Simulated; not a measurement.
# Ba2InSbO6, r2SCAN: a self-consistent calculation at fixed positions

Program: an electronic-structure code (development build), plane waves with its own PAW datasets. The cell is a known structure type with other elements put in, at an estimated volume. It was generated, and needn't be a real material.

## Input

Lengths are in Å, energies in eV and positions fractional. Keys for the starting density, mixing and convergence are left out.

```yaml
crystal:
  lattice:
    - [0.0, 5.895078, 0.0]
    - [2.955894, -2.947539, 4.166738]
    - [2.987325, 2.947539, -4.166738]
  atoms:
    - { symbol: Ba, position: [0.2484, 0.7509, 0.2541] }
    - { symbol: Ba, position: [0.7516, 0.2491, 0.7459] }
    - { symbol: In, position: [0.0, 0.0, 0.0] }
    - { symbol: Sb, position: [0.5, 0.5, 0.5] }
    - { symbol: O, position: [0.2685, 0.3197, 0.7827] }
    - { symbol: O, position: [0.7315, 0.6803, 0.2173] }
    - { symbol: O, position: [0.23882, 0.24252, 0.29688] }
    - { symbol: O, position: [0.29318, 0.75748, 0.70312] }
    - { symbol: O, position: [0.76118, 0.75748, 0.70312] }
    - { symbol: O, position: [0.70682, 0.24252, 0.29688] }
kpoints:
  mp_grid: { grid: [4, 4, 4], shift: [0.0, 0.5, 0.5] }
magnetization:
  spin_polarized: false
scf:
  occupations: { method: fermi_dirac }
  lower_state_search: "off"
hamiltonian:
  pseudopotentials: { kind: paw }
  xc: r2scan
basis:
  ecutwfc: 500
```

## Result

- Free energy: -27459.4128 eV per cell, -2745.9413 eV per atom (its zero depends on the PAW datasets)
- Energy extrapolated to zero smearing: -27459.4128 eV per cell
- Valence electrons: 84
- k-points at the start of the run: 22
- Spin: not polarised

Electrons near each atom are the smooth valence density's integral over a sphere (radii in Å: Ba 1.40, In 1.40, Sb 1.40, O 0.95). The spheres may overlap, only waves up to 11 Å⁻¹ are summed, and the values aren't ionic charges.

| Atom | Electrons |
|---|---|
| Ba 1 | 7.38 |
| Ba 2 | 7.38 |
| In 3 | 11.31 |
| Sb 4 | 14.15 |
| O 5 | 5.76 |
| O 6 | 5.76 |
| O 7 | 5.76 |
| O 8 | 5.76 |
| O 9 | 5.76 |
| O 10 | 5.76 |

Long-wave Fourier components of the smooth valence density, as the integral over the cell of the density times exp(-iG·r), in electrons:

| h k l | d, Å | Re | Im |
|---|---|---|---|
| 0 0 1 | 4.847 | -6.03 | 0.00 |
| 0 1 0 | 4.830 | -5.11 | 0.00 |
| 1 0 0 | 4.813 | -4.86 | 0.00 |
| 1 -1 1 | 4.813 | -4.86 | 0.00 |
| 1 0 1 | 4.185 | 19.4 | 0.00 |
| 1 -1 0 | 4.185 | 19.4 | 0.00 |
| 0 1 -1 | 4.167 | 18.7 | 0.00 |
| 0 1 1 | 2.972 | 12.4 | 0.00 |
| 1 0 -1 | 2.957 | 14.4 | 0.00 |
| 1 -1 2 | 2.957 | 14.4 | 0.00 |
| 1 1 0 | 2.949 | 14.5 | 0.00 |
| 1 -2 1 | 2.949 | 14.5 | 0.00 |
| 2 -1 1 | 2.947 | 13.8 | 0.00 |
| 1 0 2 | 2.531 | 4.60 | 0.00 |

This state isn't known to be the ground state.
